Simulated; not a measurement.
# Li4Ga4S8, PBE: a self-consistent calculation at fixed positions

Program: an electronic-structure code (development build), plane waves with its own PAW datasets. The cell is a slab in vacuum. It was generated, and needn't be a real material.

## Input

Lengths are in Å, energies in eV and positions fractional. Keys for the starting density, mixing and convergence are left out.

```yaml
crystal:
  lattice:
    - [7.885111, 0.0, 0.0]
    - [0.229603, -8.923365, 0.0]
    - [0.0, 0.0, 20.77060977]
  atoms:
    - { symbol: Li, position: [0.845375, 0.37811, 0.40923209] }
    - { symbol: Li, position: [0.142799, 0.193498, 0.55927937] }
    - { symbol: Li, position: [0.327146, 0.942424, 0.44186721] }
    - { symbol: Li, position: [0.641, 0.626372, 0.52143685] }
    - { symbol: Ga, position: [0.879902, 0.930941, 0.44727136] }
    - { symbol: Ga, position: [0.147036, 0.616334, 0.52718079] }
    - { symbol: Ga, position: [0.362098, 0.367127, 0.4103028] }
    - { symbol: Ga, position: [0.615662, 0.177049, 0.56086134] }
    - { symbol: S, position: [0.362732, 0.646235, 0.58861226] }
    - { symbol: S, position: [0.632191, 0.829429, 0.43830184] }
    - { symbol: S, position: [0.87945, 0.045165, 0.54082749] }
    - { symbol: S, position: [0.129966, 0.400835, 0.4800424] }
    - { symbol: S, position: [0.890136, 0.608115, 0.59076791] }
    - { symbol: S, position: [0.120172, 0.795266, 0.44561748] }
    - { symbol: S, position: [0.383468, 0.046131, 0.56342869] }
    - { symbol: S, position: [0.610103, 0.350811, 0.47702938] }
kpoints:
  mp_grid: { grid: [3, 2, 1], shift: [0.0, 0.0, 0.0] }
magnetization:
  spin_polarized: false
scf:
  occupations: { method: gaussian, width: 0.0467 }
  lower_state_search: "off"
hamiltonian:
  pseudopotentials: { kind: paw }
  xc: pbe
efield:
  axis: 3
  dipole_correction: true
basis:
  ecutwfc: 420
```

## Result

- Free energy: -23173.3720 eV per cell, -1448.3357 eV per atom (its zero depends on the PAW datasets)
- Energy extrapolated to zero smearing: -23173.3513 eV per cell
- Valence electrons: 112
- k-points at the start of the run: 4
- Spin: not polarised

Electrons near each atom are the smooth valence density's integral over a sphere (radii in Å: Li 1.40, Ga 1.40, S 1.32). The spheres may overlap, only waves up to 11 Å⁻¹ are summed, and the values aren't ionic charges.

| Atom | Electrons |
|---|---|
| Li 1 | 2.43 |
| Li 2 | 2.73 |
| Li 3 | 2.80 |
| Li 4 | 2.66 |
| Ga 5 | 12.32 |
| Ga 6 | 12.45 |
| Ga 7 | 11.81 |
| Ga 8 | 12.00 |
| S 9 | 5.19 |
| S 10 | 5.29 |
| S 11 | 5.33 |
| S 12 | 5.42 |
| S 13 | 5.06 |
| S 14 | 5.43 |
| S 15 | 5.26 |
| S 16 | 5.34 |

Long-wave Fourier components of the smooth valence density, as its integral over the cell times exp(-iG·r), in electrons:

| h k l | d, Å | Re | Im |
|---|---|---|---|
| 0 0 1 | 20.771 | -102 | -0.77 |
| 0 0 2 | 10.385 | 76.8 | 1.27 |
| 0 1 0 | 8.923 | -1.80 | -0.51 |
| 0 1 1 | 8.199 | -0.17 | 0.41 |
| 0 1 -1 | 8.199 | 1.96 | -0.06 |
| 1 0 0 | 7.883 | -0.39 | -3.61 |
| 1 0 1 | 7.370 | -2.52 | 2.28 |
| 1 0 -1 | 7.370 | 0.89 | 3.46 |
| 0 0 3 | 6.923 | -43.5 | -1.16 |
| 0 1 2 | 6.768 | 1.60 | 0.69 |
| 0 1 -2 | 6.768 | 0.62 | 1.03 |
| 1 0 2 | 6.279 | 6.33 | 0.64 |
| 1 0 -2 | 6.279 | 1.49 | -2.82 |
| 1 1 0 | 5.984 | 4.38 | 38.8 |

This state isn't known to be the ground state.
